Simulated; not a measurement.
# Be2O2, a composed functional: a self-consistent calculation at fixed positions

Program: an electronic-structure code (development build), plane waves with its own PAW datasets. The cell is strained, with displaced atoms. It was generated, and needn't be a real material.

## Input

Lengths are in Å, energies in eV and positions fractional. Keys for the starting density, mixing and convergence are left out.

```yaml
crystal:
  lattice:
    - [2.766153, -0.00233, -0.001945]
    - [-1.385095, 2.39355, 0.002975]
    - [-0.003157, 0.003754, 4.486377]
  atoms:
    - { symbol: Be, position: [0.353305, 0.677897, 0.012948] }
    - { symbol: Be, position: [0.683492, 0.357271, 0.499139] }
    - { symbol: O, position: [0.330759, 0.660086, 0.374428] }
    - { symbol: O, position: [0.656601, 0.328004, 0.879054] }
kpoints:
  mp_grid: { grid: [7, 7, 4], shift: [0.0, 0.0, 0.5] }
magnetization:
  spin_polarized: false
scf:
  occupations: { method: fermi_dirac }
  lower_state_search: "off"
hamiltonian:
  pseudopotentials: { kind: paw }
  xc: { exchange: pbe, correlation: pbe }
basis:
  ecutwfc: 420
```

## Result

- Free energy: -1326.2798 eV per cell, -331.5700 eV per atom (its zero depends on the PAW datasets)
- Energy extrapolated to zero smearing: -1326.2798 eV per cell
- Valence electrons: 16
- k-points at the start of the run: 98
- Spin: not polarised

Electrons near each atom are the smooth valence density's integral over a sphere (radii in Å: Be 1.31, O 0.95). The spheres may overlap, only waves up to 11 Å⁻¹ are summed, and the values aren't ionic charges.

| Atom | Electrons |
|---|---|
| Be 1 | 4.00 |
| Be 2 | 3.84 |
| O 3 | 5.90 |
| O 4 | 5.87 |

Long-wave Fourier components of the smooth valence density, as the integral over the cell of the density times exp(-iG·r), in electrons:

| h k l | d, Å | Re | Im |
|---|---|---|---|
| 0 0 1 | 4.486 | 0.12 | -0.19 |
| 1 -1 0 | 2.397 | -3.88 | 0.01 |
| 1 0 0 | 2.393 | -4.24 | -0.15 |
| 0 1 0 | 2.392 | -4.12 | -0.11 |
| 0 0 2 | 2.243 | 0.52 | 7.11 |
| 1 -1 -1 | 2.116 | -4.11 | -3.98 |
| 0 1 1 | 2.112 | 4.17 | -3.65 |
| 1 -1 1 | 2.112 | 4.07 | -3.86 |
| 1 0 -1 | 2.112 | 3.73 | 3.91 |
| 1 0 1 | 2.111 | -4.19 | 3.68 |
| 0 1 -1 | 2.110 | -3.85 | -4.05 |
| 1 -1 -2 | 1.639 | -0.04 | 1.94 |
| 0 1 2 | 1.638 | 0.02 | -2.30 |
| 1 0 -2 | 1.637 | -0.15 | 2.36 |

This state isn't known to be the ground state.
